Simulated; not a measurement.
# Y2As2BiKSe2, r2SCAN: a self-consistent calculation at fixed positions

Program: an electronic-structure code (development build), plane waves with its own PAW datasets. The cell is a stack of two films. It was generated, and needn't be a real material.

## Input

Lengths are in Å, energies in eV and positions fractional. Keys for the starting density, mixing and convergence are left out.

```yaml
crystal:
  lattice:
    - [4.041324, 0.009464, -0.001107]
    - [-2.012466, 3.486902, -0.001165]
    - [-0.004038, -0.007239, 14.797862]
  atoms:
    - { symbol: "Y", position: [0.698591, 0.576065, 0.166768] }
    - { symbol: "Y", position: [0.035041, 0.215625, 0.383841] }
    - { symbol: As, position: [0.057202, 0.228576, 0.057621] }
    - { symbol: As, position: [0.369156, 0.95531, 0.243294] }
    - { symbol: Bi, position: [0.571832, 0.30087, 0.660525] }
    - { symbol: K, position: [0.851978, 0.867452, 0.909328] }
    - { symbol: Se, position: [0.185305, 0.54375, 0.745419] }
    - { symbol: Se, position: [0.876618, 0.928573, 0.531916] }
kpoints:
  mp_grid: { grid: [5, 5, 2], shift: [0.0, 0.0, 0.5] }
magnetization:
  spin_polarized: false
scf:
  occupations: { method: fermi_dirac, width: 0.0192 }
  lower_state_search: "off"
hamiltonian:
  pseudopotentials: { kind: paw }
  xc: r2scan
basis:
  ecutwfc: 500
```

## Result

- Free energy: -42362.4714 eV per cell, -5295.3089 eV per atom (its zero depends on the PAW datasets)
- Energy extrapolated to zero smearing: -42362.4670 eV per cell
- Valence electrons: 108
- k-points at the start of the run: 25
- Spin: not polarised

Electrons near each atom are the smooth valence density's integral over a sphere (radii in Å: Y 1.40, As 1.40, Bi 1.40, K 1.40, Se 1.40). The spheres may overlap, only waves up to 11 Å⁻¹ are summed, and the values aren't ionic charges.

| Atom | Electrons |
|---|---|
| Y 1 | 9.16 |
| Y 2 | 8.88 |
| As 3 | 14.18 |
| As 4 | 14.43 |
| Bi 5 | 12.88 |
| K 6 | 7.96 |
| Se 7 | 15.28 |
| Se 8 | 15.21 |

Long-wave Fourier components of the smooth valence density, as its integral over the cell times exp(-iG·r), in electrons:

| h k l | d, Å | Re | Im |
|---|---|---|---|
| 0 0 1 | 14.798 | -4.39 | -0.41 |
| 0 0 2 | 7.399 | -10.6 | -20.8 |
| 0 0 3 | 4.933 | 1.26 | -2.74 |
| 0 0 4 | 3.700 | 14.4 | 1.83 |
| 1 0 0 | 3.505 | 15.4 | -1.66 |
| 0 1 0 | 3.492 | 8.39 | -6.99 |
| 1 -1 0 | 3.491 | 11.0 | 10.0 |
| 1 0 -1 | 3.411 | 4.55 | -9.20 |
| 1 0 1 | 3.410 | 0.87 | -3.17 |
| 0 1 -1 | 3.399 | -5.75 | 15.4 |
| 0 1 1 | 3.397 | -9.00 | -18.3 |
| 1 -1 1 | 3.397 | -5.68 | 2.84 |
| 1 -1 -1 | 3.397 | 4.39 | 4.93 |
| 1 0 -2 | 3.169 | 18.9 | 12.7 |

This state isn't known to be the ground state.
